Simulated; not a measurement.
# Si4Ni2Y2, r2SCAN: a self-consistent calculation at fixed positions

Program: an electronic-structure code (development build), plane waves with its own PAW datasets. The cell is a known structure type with other elements put in, at an estimated volume. It was generated, and needn't be a real material.

## Input

Lengths are in Å, energies in eV and positions fractional. Keys for the starting density, mixing and convergence are left out.

```yaml
crystal:
  lattice:
    - [4.08539, 0.0, 0.0]
    - [2.042695, -4.96952, 0.0]
    - [0.0, 0.0, -6.546909]
  atoms:
    - { symbol: Si, position: [0.356, 0.288, 0.944] }
    - { symbol: Si, position: [0.644, 0.712, 0.444] }
    - { symbol: Si, position: [0.644, 0.712, 0.056] }
    - { symbol: Si, position: [0.356, 0.288, 0.556] }
    - { symbol: Ni, position: [0.791, 0.418, 0.75] }
    - { symbol: Ni, position: [0.209, 0.582, 0.25] }
    - { symbol: "Y", position: [0.072, 0.856, 0.75] }
    - { symbol: "Y", position: [0.928, 0.144, 0.25] }
kpoints:
  mp_grid: { grid: [5, 4, 3], shift: [0.0, 0.5, 0.5] }
magnetization:
  spin_polarized: false
scf:
  occupations: { method: fermi_dirac }
  lower_state_search: "off"
hamiltonian:
  pseudopotentials: { kind: paw }
  xc: r2scan
basis:
  ecutwfc: 500
```

## Result

- Free energy: -21971.2095 eV per cell, -2746.4012 eV per atom (its zero depends on the PAW datasets)
- Energy extrapolated to zero smearing: -21971.1387 eV per cell
- Valence electrons: 74
- k-points at the start of the run: 20
- Spin: not polarised

Electrons near each atom are the smooth valence density's integral over a sphere (radii in Å: Si 1.40, Ni 1.38, Y 1.40). The spheres may overlap, only waves up to 11 Å⁻¹ are summed, and the values aren't ionic charges.

| Atom | Electrons |
|---|---|
| Si 1 | 3.40 |
| Si 2 | 3.40 |
| Si 3 | 3.40 |
| Si 4 | 3.40 |
| Ni 5 | 17.95 |
| Ni 6 | 17.95 |
| Y 7 | 8.97 |
| Y 8 | 8.97 |

Long-wave Fourier components of the smooth valence density, as its integral over the cell times exp(-iG·r), in electrons:

| h k l | d, Å | Re | Im |
|---|---|---|---|
| 0 1 0 | 4.970 | -20.5 | 0.00 |
| 0 1 1 | 3.958 | 6.73 | 0.00 |
| 0 1 -1 | 3.958 | -6.73 | 0.00 |
| 1 0 0 | 3.779 | 15.1 | 0.00 |
| 1 1 0 | 3.779 | 15.1 | 0.00 |
| 0 0 2 | 3.273 | -35.8 | 0.00 |
| 1 0 1 | 3.273 | -21.1 | 0.00 |
| 1 0 -1 | 3.273 | 21.1 | 0.00 |
| 1 1 1 | 3.273 | 21.1 | 0.00 |
| 1 1 -1 | 3.273 | -21.1 | 0.00 |
| 0 1 2 | 2.734 | 16.4 | 0.00 |
| 0 1 -2 | 2.734 | 16.4 | 0.00 |
| 1 2 0 | 2.573 | -13.5 | 0.00 |
| 1 -1 0 | 2.573 | -13.5 | 0.00 |

This state isn't known to be the ground state.
